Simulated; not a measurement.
# LuFe2O4, PBE: a self-consistent calculation at fixed positions

Program: an electronic-structure code (development build), plane waves with its own PAW datasets. The cell is strained, with displaced atoms. It was generated, and needn't be a real material.

## Input

Lengths are in Å, energies in eV and positions fractional. Keys for the starting density, mixing and convergence are left out.

```yaml
crystal:
  lattice:
    - [3.441376, 0.066842, 0.03519]
    - [-1.662801, 3.054361, 0.00335]
    - [0.047596, -1.999284, 8.663905]
  atoms:
    - { symbol: Lu, position: [0.032771, 0.007702, 0.993138] }
    - { symbol: Fe, position: [0.267454, 0.425303, 0.643311] }
    - { symbol: Fe, position: [0.845802, 0.56157, 0.340444] }
    - { symbol: O, position: [0.098713, 0.247536, 0.389426] }
    - { symbol: O, position: [0.854583, 0.761352, 0.643346] }
    - { symbol: O, position: [0.28255, 0.571211, 0.868298] }
    - { symbol: O, position: [0.722637, 0.416548, 0.118234] }
kpoints:
  mp_grid: { grid: [6, 6, 2], shift: [0.5, 0.5, 0.0] }
magnetization:
  spin_polarized: true
scf:
  occupations: { method: gaussian, width: 0.0427 }
hamiltonian:
  pseudopotentials: { kind: paw }
  xc: pbe
basis:
  ecutwfc: 420
```

## Result

- Free energy: -25966.0741 eV per cell, -3709.4392 eV per atom (its zero depends on the PAW datasets)
- Energy extrapolated to zero smearing: -25966.0727 eV per cell
- Valence electrons: 81
- k-points at the start of the run: 36
- Spin: collinear
- Total spin moment of the cell: about 0.3 μB

Electrons near each atom are the smooth valence density's integral over a sphere (radii in Å: Lu 1.40, Fe 1.40, O 0.95). The spheres may overlap, only waves up to 11 Å⁻¹ are summed, and the values aren't ionic charges. The spin moments are the program's own, from other spheres that don't overlap.

| Atom | Electrons | Spin moment, μB |
|---|---|---|
| Lu 1 | 22.98 | 0.00 |
| Fe 2 | 15.75 | 3.36 |
| Fe 3 | 15.76 | -3.19 |
| O 4 | 5.68 | -0.20 |
| O 5 | 5.67 | 0.29 |
| O 6 | 5.73 | 0.10 |
| O 7 | 5.72 | -0.10 |

Long-wave Fourier components of the smooth valence density, as its integral over the cell times exp(-iG·r), in electrons:

| h k l | d, Å | Re | Im |
|---|---|---|---|
| 0 0 1 | 8.676 | 6.10 | 1.32 |
| 0 0 2 | 4.338 | 11.4 | 0.97 |
| 0 1 -1 | 3.060 | 25.1 | -1.18 |
| 1 0 0 | 3.042 | 26.9 | -4.42 |
| 0 1 0 | 3.011 | -11.0 | -1.97 |
| 1 0 -1 | 2.957 | -10.0 | 4.41 |
| 1 -1 0 | 2.934 | 24.1 | -2.96 |
| 0 0 3 | 2.892 | 37.6 | 2.66 |
| 1 -1 1 | 2.890 | -10.0 | 4.98 |
| 1 0 1 | 2.790 | 25.9 | -7.17 |
| 0 1 -2 | 2.774 | 26.7 | -4.78 |
| 1 -1 -1 | 2.681 | 24.9 | -12.2 |
| 0 1 1 | 2.670 | 20.0 | 1.76 |
| 1 0 -2 | 2.607 | 17.2 | -13.4 |

This state isn't known to be the ground state.
